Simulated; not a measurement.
# FeI2, r2SCAN +U: a self-consistent calculation at fixed positions

Program: an electronic-structure code (development build), plane waves with its own PAW datasets. The cell is a slab in vacuum. It was generated, and needn't be a real material.

## Input

Lengths are in Å, energies in eV and positions fractional. Keys for the starting density, mixing and convergence are left out.

```yaml
crystal:
  lattice:
    - [3.973104, 0.0, 0.0]
    - [0.122686, 6.684592, 0.0]
    - [0.0, 0.0, 19.28515582]
  atoms:
    - { symbol: Fe, position: [0.244869, 0.999433, 0.49988433], spin: 4.0 }
    - { symbol: I, position: [0.760257, 0.242938, 0.5592465], spin: 0.0 }
    - { symbol: I, position: [0.777874, 0.74949, 0.4407535], spin: 0.0 }
kpoints:
  mp_grid: { grid: [5, 3, 1], shift: [0.0, 0.5, 0.0] }
magnetization:
  spin_polarized: true
scf:
  occupations: { method: cold, width: 0.0401 }
  lower_state_search: "off"
hamiltonian:
  pseudopotentials: { kind: paw }
  xc: r2scan
  hubbard:
    projectors: all-electron-ortho-atomic
    sites: [{ species: Fe, l: d, u_eff: 3.23 }]
efield:
  axis: 3
  dipole_correction: true
basis:
  ecutwfc: 500
```

## Result

- Free energy: -19541.6584 eV per cell, -6513.8861 eV per atom (its zero depends on the PAW datasets)
- Energy extrapolated to zero smearing: -19541.6584 eV per cell
- Valence electrons: 50
- k-points at the start of the run: 8
- Spin: collinear
- Total spin moment of the cell: about 4.0 μB

Electrons near each atom are the smooth valence density's integral over a sphere (radii in Å: Fe 1.40, I 1.40). The spheres may overlap, only waves up to 11 Å⁻¹ are summed, and the values aren't ionic charges. The spin moments are the program's own, from other spheres that don't overlap.

| Atom | Electrons | Spin moment, μB |
|---|---|---|
| Fe 1 | 14.77 | 3.66 |
| I 2 | 15.11 | 0.07 |
| I 3 | 15.10 | 0.07 |

Eigenvalues of the Hubbard occupation matrices (spin up; spin down):

- Fe 1 3d: 0.99 1.00 1.00 1.00 1.00; 0.02 0.02 0.03 0.24 0.98

Long-wave Fourier components of the smooth valence density, as its integral over the cell times exp(-iG·r), in electrons:

| h k l | d, Å | Re | Im |
|---|---|---|---|
| 0 0 1 | 19.285 | -47.0 | -0.01 |
| 0 0 2 | 9.643 | 38.8 | 0.02 |
| 0 1 0 | 6.685 | 15.2 | 0.08 |
| 0 0 3 | 6.428 | -27.6 | -0.03 |
| 0 1 1 | 6.316 | -4.13 | 0.17 |
| 0 1 -1 | 6.316 | -25.8 | -0.32 |
| 0 1 2 | 5.494 | -4.96 | -0.38 |
| 0 1 -2 | 5.494 | 33.8 | 0.51 |
| 0 0 4 | 4.821 | 15.9 | 0.04 |
| 0 1 3 | 4.633 | 10.4 | 0.49 |
| 0 1 -3 | 4.633 | -37.6 | -0.60 |
| 1 0 0 | 3.972 | 3.40 | 11.9 |
| 0 1 4 | 3.910 | -11.7 | -0.50 |
| 0 1 -4 | 3.910 | 37.1 | 0.59 |

This state isn't known to be the ground state.
